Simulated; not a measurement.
# Si3O6, r2SCAN: a self-consistent calculation at fixed positions

Program: an electronic-structure code (development build), plane waves with its own PAW datasets. The cell matches entry 2100188 of the Crystallography Open Database, at 1.036 times its volume per atom.

## Input

Lengths are in Å, energies in eV and positions fractional. Keys for the starting density, mixing and convergence are left out.

```yaml
crystal:
  lattice:
    - [4.97211799, 0.0, 0.0]
    - [-2.48606405, 4.3059778, 0.0]
    - [0.0, 0.0, 5.469434]
  atoms:
    - { symbol: Si, position: [0.4723, 0.0, 0.66667] }
    - { symbol: Si, position: [0.0, 0.4723, 0.33334] }
    - { symbol: Si, position: [0.5277, 0.5277, 0.0] }
    - { symbol: O, position: [0.416, 0.2658, 0.7881] }
    - { symbol: O, position: [0.7342, 0.1502, 0.45477] }
    - { symbol: O, position: [0.8498, 0.584, 0.12143] }
    - { symbol: O, position: [0.2658, 0.416, 0.2119] }
    - { symbol: O, position: [0.1502, 0.7342, 0.54523] }
    - { symbol: O, position: [0.584, 0.8498, 0.87857] }
kpoints:
  mp_grid: { grid: [4, 4, 4], shift: [0.0, 0.0, 0.0] }
magnetization:
  spin_polarized: false
scf:
  occupations: { method: fermi_dirac }
  lower_state_search: "off"
hamiltonian:
  pseudopotentials: { kind: paw }
  xc: r2scan
basis:
  ecutwfc: 500
```

## Result

- Free energy: -5340.2648 eV per cell, -593.3628 eV per atom (its zero depends on the PAW datasets)
- Energy extrapolated to zero smearing: -5340.2648 eV per cell
- Valence electrons: 48
- k-points at the start of the run: 13
- Spin: not polarised

Electrons near each atom are the smooth valence density's integral over a sphere (radii in Å: Si 1.40, O 0.95). The spheres may overlap, only waves up to 11 Å⁻¹ are summed, and the values aren't ionic charges.

| Atom | Electrons |
|---|---|
| Si 1 | 7.21 |
| Si 2 | 7.21 |
| Si 3 | 7.21 |
| O 4 | 6.01 |
| O 5 | 6.01 |
| O 6 | 6.01 |
| O 7 | 6.01 |
| O 8 | 6.01 |
| O 9 | 6.01 |

Long-wave Fourier components of the smooth valence density, as its integral over the cell times exp(-iG·r), in electrons:

| h k l | d, Å | Re | Im |
|---|---|---|---|
| 0 1 0 | 4.306 | -5.70 | 0.00 |
| 1 0 0 | 4.306 | -5.70 | 0.00 |
| 1 -1 0 | 4.306 | -5.70 | 0.00 |
| 1 0 1 | 3.383 | -4.18 | -7.23 |
| 1 0 -1 | 3.383 | -6.85 | 11.9 |
| 1 -1 1 | 3.383 | 13.7 | 0.00 |
| 1 -1 -1 | 3.383 | 8.35 | 0.00 |
| 0 1 1 | 3.383 | -6.85 | 11.9 |
| 0 1 -1 | 3.383 | -4.18 | -7.23 |
| 1 -2 0 | 2.486 | -4.91 | 9.01 |
| 2 -1 0 | 2.486 | -4.91 | -9.01 |
| 1 1 0 | 2.486 | -4.91 | 9.01 |
| 0 1 2 | 2.308 | 7.68 | 13.3 |
| 0 1 -2 | 2.308 | 1.06 | -1.84 |

This state isn't known to be the ground state.
